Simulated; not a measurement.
# N4Co4Si4, r2SCAN: a self-consistent calculation at fixed positions

Program: an electronic-structure code (development build), plane waves with its own PAW datasets. The cell is a known structure type with other elements put in, then strained and with its atoms displaced. It was generated, and needn't be a real material.

## Input

Lengths are in Å, energies in eV and positions fractional. Keys for the starting density, mixing and convergence are left out.

```yaml
crystal:
  lattice:
    - [5.737812, -0.04628, -0.012099]
    - [-0.027956, 3.430237, -0.015724]
    - [-0.013932, -0.029975, 6.539464]
  atoms:
    - { symbol: "N", position: [0.03193, 0.248535, 0.810226] }
    - { symbol: "N", position: [0.438517, 0.746921, 0.311444] }
    - { symbol: "N", position: [0.530396, 0.232826, 0.65732] }
    - { symbol: "N", position: [0.998028, 0.76342, 0.183657] }
    - { symbol: Co, position: [0.113949, 0.276229, 0.424172] }
    - { symbol: Co, position: [0.380977, 0.684404, 0.946261] }
    - { symbol: Co, position: [0.641281, 0.215306, 0.07024] }
    - { symbol: Co, position: [0.86588, 0.765505, 0.577754] }
    - { symbol: Si, position: [0.257467, 0.247057, 0.131113] }
    - { symbol: Si, position: [0.237638, 0.789985, 0.624637] }
    - { symbol: Si, position: [0.759244, 0.281604, 0.357498] }
    - { symbol: Si, position: [0.715553, 0.696497, 0.910383] }
kpoints:
  mp_grid: { grid: [3, 5, 3], shift: [0.0, 0.0, 0.5] }
magnetization:
  spin_polarized: false
scf:
  occupations: { method: fermi_dirac, width: 0.1314 }
  lower_state_search: "off"
hamiltonian:
  pseudopotentials: { kind: paw }
  xc: r2scan
basis:
  ecutwfc: 500
```

## Result

- Free energy: -24606.0114 eV per cell, -2050.5010 eV per atom (its zero depends on the PAW datasets)
- Energy extrapolated to zero smearing: -24605.7875 eV per cell
- Valence electrons: 104
- k-points at the start of the run: 23
- Spin: not polarised

Electrons near each atom are the smooth valence density's integral over a sphere (radii in Å: N 1.02, Co 1.39, Si 1.40). The spheres may overlap, only waves up to 11 Å⁻¹ are summed, and the values aren't ionic charges.

| Atom | Electrons |
|---|---|
| N 1 | 4.45 |
| N 2 | 4.50 |
| N 3 | 4.47 |
| N 4 | 4.53 |
| Co 5 | 17.45 |
| Co 6 | 17.55 |
| Co 7 | 17.74 |
| Co 8 | 17.08 |
| Si 9 | 4.10 |
| Si 10 | 3.72 |
| Si 11 | 4.09 |
| Si 12 | 4.52 |

Long-wave Fourier components of the smooth valence density, as its integral over the cell times exp(-iG·r), in electrons:

| h k l | d, Å | Re | Im |
|---|---|---|---|
| 0 0 1 | 6.539 | 1.13 | -2.53 |
| 1 0 0 | 5.737 | 0.80 | 1.21 |
| 1 0 -1 | 4.322 | -28.6 | 0.29 |
| 1 0 1 | 4.303 | -32.8 | 0.05 |
| 0 1 0 | 3.430 | -3.17 | -0.86 |
| 0 0 2 | 3.270 | 25.1 | -3.16 |
| 0 1 -1 | 3.049 | 9.70 | 1.52 |
| 0 1 1 | 3.026 | -13.6 | -0.55 |
| 1 -1 0 | 2.965 | 0.27 | 8.74 |
| 1 1 0 | 2.923 | 2.44 | 5.43 |
| 2 0 0 | 2.869 | 6.87 | -0.29 |
| 1 0 -2 | 2.846 | -28.5 | -0.30 |
| 1 0 2 | 2.835 | 22.1 | 2.91 |
| 1 -1 1 | 2.706 | -22.5 | 8.96 |

This state isn't known to be the ground state.
